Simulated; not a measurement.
# Pd4Y3Ge4, a composed functional: a self-consistent calculation at fixed positions

Program: an electronic-structure code (development build), plane waves with its own PAW datasets. The cell is a known structure type with other elements put in, at an estimated volume. It was generated, and needn't be a real material.

## Input

Lengths are in Å, energies in eV and positions fractional. Keys for the starting density, mixing and convergence are left out.

```yaml
crystal:
  lattice:
    - [0.0, 0.0, 4.24886827]
    - [7.09384797, -3.52526623, 2.12443464]
    - [7.09384797, 3.52526623, -2.12443464]
  atoms:
    - { symbol: Pd, position: [0.6987, 0.97372, 0.37112] }
    - { symbol: Pd, position: [0.3013, 0.02628, 0.62888] }
    - { symbol: Pd, position: [0.3013, 0.37112, 0.97372] }
    - { symbol: Pd, position: [0.6987, 0.62888, 0.02628] }
    - { symbol: "Y", position: [0.5, 0.37328, 0.37328] }
    - { symbol: "Y", position: [0.5, 0.62672, 0.62672] }
    - { symbol: "Y", position: [0.0, 0.0, 0.0] }
    - { symbol: Ge, position: [0.1873, 0.3127, 0.6873] }
    - { symbol: Ge, position: [0.8127, 0.6873, 0.3127] }
    - { symbol: Ge, position: [0.0, 0.2172, 0.2172] }
    - { symbol: Ge, position: [0.0, 0.7828, 0.7828] }
kpoints:
  mp_grid: { grid: [5, 3, 3], shift: [0.0, 0.5, 0.5] }
magnetization:
  spin_polarized: false
scf:
  occupations: { method: gaussian, width: 0.0133 }
  lower_state_search: "off"
hamiltonian:
  pseudopotentials: { kind: paw }
  xc:
    exchange: { pbe: { weight: 1.0, kappa: 1.096, mu: 0.2689 } }
    correlation: pbe
basis:
  ecutwfc: 420
```

## Result

- Free energy: -57009.4739 eV per cell, -5182.6794 eV per atom (its zero depends on the PAW datasets)
- Energy extrapolated to zero smearing: -57009.4732 eV per cell
- Valence electrons: 161
- k-points at the start of the run: 16
- Spin: not polarised

Electrons near each atom are the smooth valence density's integral over a sphere (radii in Å: Pd 1.40, Y 1.40, Ge 1.40). The spheres may overlap, only waves up to 11 Å⁻¹ are summed, and the values aren't ionic charges.

| Atom | Electrons |
|---|---|
| Pd 1 | 17.42 |
| Pd 2 | 17.42 |
| Pd 3 | 17.42 |
| Pd 4 | 17.42 |
| Y 5 | 8.90 |
| Y 6 | 8.90 |
| Y 7 | 8.81 |
| Ge 8 | 13.12 |
| Ge 9 | 13.12 |
| Ge 10 | 13.11 |
| Ge 11 | 13.11 |

Long-wave Fourier components of the smooth valence density, as its integral over the cell times exp(-iG·r), in electrons:

| h k l | d, Å | Re | Im |
|---|---|---|---|
| 0 1 1 | 7.094 | -26.0 | 0.00 |
| 0 0 1 | 6.314 | 1.42 | 0.00 |
| 0 1 0 | 6.314 | 1.42 | 0.00 |
| 1 0 -1 | 4.070 | -27.5 | 0.00 |
| 1 1 0 | 4.070 | -27.5 | 0.00 |
| 0 1 2 | 3.928 | -22.0 | 0.00 |
| 0 2 1 | 3.928 | -22.0 | 0.00 |
| 1 0 0 | 3.639 | 6.36 | 0.00 |
| 1 1 -1 | 3.639 | 6.37 | 0.00 |
| 0 2 2 | 3.547 | 9.79 | 0.00 |
| 0 1 -1 | 3.525 | -17.1 | 0.00 |
| 1 0 -2 | 3.238 | 3.95 | 0.00 |
| 1 1 1 | 3.238 | 3.94 | 0.00 |
| 1 2 0 | 3.238 | 3.95 | 0.00 |

This state isn't known to be the ground state.
